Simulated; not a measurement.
# Cu6Nb2S8, r2SCAN: a self-consistent calculation at fixed positions

Program: an electronic-structure code (development build), plane waves with its own PAW datasets. The cell is a slab in vacuum. It was generated, and needn't be a real material.

## Input

Lengths are in Å, energies in eV and positions fractional. Keys for the starting density, mixing and convergence are left out.

```yaml
crystal:
  lattice:
    - [5.406586, 0.0, 0.0]
    - [0.224598, 5.43666, 0.0]
    - [0.0, 0.0, 25.56511005]
  atoms:
    - { symbol: Cu, position: [0.484171, 0.009916, 0.46966002] }
    - { symbol: Cu, position: [0.462955, 0.049256, 0.68906392] }
    - { symbol: Cu, position: [0.997047, 0.508571, 0.4715815] }
    - { symbol: Cu, position: [0.94084, 0.514771, 0.68674391] }
    - { symbol: Cu, position: [0.984895, 0.001066, 0.36603434] }
    - { symbol: Cu, position: [0.974342, 0.02174, 0.58075218] }
    - { symbol: Nb, position: [0.992266, 0.011813, 0.46893057] }
    - { symbol: Nb, position: [0.977732, 0.032581, 0.69035881] }
    - { symbol: S, position: [0.248355, 0.250062, 0.31139145] }
    - { symbol: S, position: [0.220845, 0.273606, 0.52498921] }
    - { symbol: S, position: [0.236125, 0.77344, 0.41855937] }
    - { symbol: S, position: [0.203681, 0.799671, 0.6378381] }
    - { symbol: S, position: [0.739596, 0.764193, 0.30964119] }
    - { symbol: S, position: [0.742908, 0.808858, 0.52577765] }
    - { symbol: S, position: [0.724271, 0.243614, 0.42095204] }
    - { symbol: S, position: [0.738573, 0.288721, 0.63005365] }
kpoints:
  mp_grid: { grid: [4, 4, 1], shift: [0.5, 0.0, 0.0] }
magnetization:
  spin_polarized: false
scf:
  occupations: { method: fermi_dirac }
hamiltonian:
  pseudopotentials: { kind: paw }
  xc: r2scan
basis:
  ecutwfc: 500
```

## Result

- Free energy: -56159.4578 eV per cell, -3509.9661 eV per atom (its zero depends on the PAW datasets)
- Energy extrapolated to zero smearing: -56159.2711 eV per cell
- Valence electrons: 188
- k-points at the start of the run: 8
- Spin: not polarised

Electrons near each atom are the smooth valence density's integral over a sphere (radii in Å: Cu 1.40, Nb 1.40, S 1.32). The spheres may overlap, only waves up to 11 Å⁻¹ are summed, and the values aren't ionic charges.

| Atom | Electrons |
|---|---|
| Cu 1 | 18.94 |
| Cu 2 | 18.37 |
| Cu 3 | 18.73 |
| Cu 4 | 18.49 |
| Cu 5 | 18.66 |
| Cu 6 | 18.90 |
| Nb 7 | 11.93 |
| Nb 8 | 11.45 |
| S 9 | 4.83 |
| S 10 | 5.46 |
| S 11 | 5.57 |
| S 12 | 5.56 |
| S 13 | 4.85 |
| S 14 | 5.55 |
| S 15 | 5.53 |
| S 16 | 5.41 |

Long-wave Fourier components of the smooth valence density, as its integral over the cell times exp(-iG·r), in electrons:

| h k l | d, Å | Re | Im |
|---|---|---|---|
| 0 0 1 | 25.565 | -132 | 26.4 |
| 0 0 2 | 12.783 | 25.8 | -11.3 |
| 0 0 3 | 8.522 | 25.8 | -32.2 |
| 0 0 4 | 6.391 | 4.58 | 53.4 |
| 0 1 0 | 5.437 | 56.5 | -9.59 |
| 1 0 0 | 5.402 | 54.9 | 7.41 |
| 0 1 1 | 5.318 | -35.3 | 7.32 |
| 0 1 -1 | 5.318 | -47.7 | 4.22 |
| 1 0 1 | 5.285 | -44.6 | -0.91 |
| 1 0 -1 | 5.285 | -37.1 | -7.85 |
| 0 0 5 | 5.113 | -48.6 | -30.4 |
| 0 1 2 | 5.003 | 4.56 | 2.49 |
| 0 1 -2 | 5.003 | 15.5 | -0.08 |
| 1 0 2 | 4.976 | 14.7 | -3.73 |

This state isn't known to be the ground state.
